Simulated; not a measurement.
# NbRu, PBE with spin-orbit coupling: a self-consistent calculation at fixed positions

Program: an electronic-structure code (development build), plane waves with its own PAW datasets. The cell matches entry 1538200 of the Crystallography Open Database, at 1.018 times its volume per atom.

## Input

Lengths are in Å, energies in eV and positions fractional. Keys for the starting density, mixing and convergence are left out.

```yaml
crystal:
  lattice:
    - [3.0175508, 0.0, 0.0]
    - [0.0, 3.0175508, 0.0]
    - [0.0, 0.0, 3.3997739]
  atoms:
    - { symbol: Nb, position: [0.0, 0.0, 0.0], spin: 1, spin_axis: [0.0, 0.0, 1.0] }
    - { symbol: Ru, position: [0.5, 0.5, 0.5], spin: 2, spin_axis: [0.0, 0.0, 1.0] }
kpoints:
  mp_grid: { grid: [6, 6, 5], shift: [0.5, 0.5, 0.5] }
magnetization:
  noncollinear: true
  spin_orbit: true
scf:
  occupations: { method: fermi_dirac }
hamiltonian:
  pseudopotentials: { kind: paw_fr }
  xc: pbe
basis:
  ecutwfc: 420
```

## Result

- Free energy: -10433.9463 eV per cell, -5216.9731 eV per atom (its zero depends on the PAW datasets)
- Energy extrapolated to zero smearing: -10433.9034 eV per cell
- Valence electrons: 29
- k-points at the start of the run: 18
- Spin: spinor wavefunctions, with every site's spin moment under 0.01 μB

Electrons near each atom are the smooth valence density's integral over a sphere (radii in Å: Nb 1.40, Ru 1.40). The spheres may overlap, only waves up to 11 Å⁻¹ are summed, and the values aren't ionic charges.

| Atom | Electrons |
|---|---|
| Nb 1 | 11.54 |
| Ru 2 | 15.40 |

Long-wave Fourier components of the smooth valence density, as its integral over the cell times exp(-iG·r), in electrons:

| h k l | d, Å | Re | Im |
|---|---|---|---|
| 0 0 1 | 3.400 | -3.03 | 0.00 |
| 0 1 0 | 3.018 | -2.90 | 0.00 |
| 1 0 0 | 3.018 | -2.90 | 0.00 |
| 0 1 1 | 2.257 | 11.5 | 0.00 |
| 0 1 -1 | 2.257 | 11.5 | 0.00 |
| 1 0 1 | 2.257 | 11.5 | 0.00 |
| 1 0 -1 | 2.257 | 11.5 | 0.00 |
| 1 1 0 | 2.134 | 10.5 | 0.00 |
| 1 -1 0 | 2.134 | 10.5 | 0.00 |
| 1 1 1 | 1.807 | -1.75 | 0.00 |
| 1 1 -1 | 1.807 | -1.75 | 0.00 |
| 1 -1 1 | 1.807 | -1.75 | 0.00 |
| 1 -1 -1 | 1.807 | -1.75 | 0.00 |
| 0 0 2 | 1.700 | 6.72 | 0.00 |

This state isn't known to be the ground state.
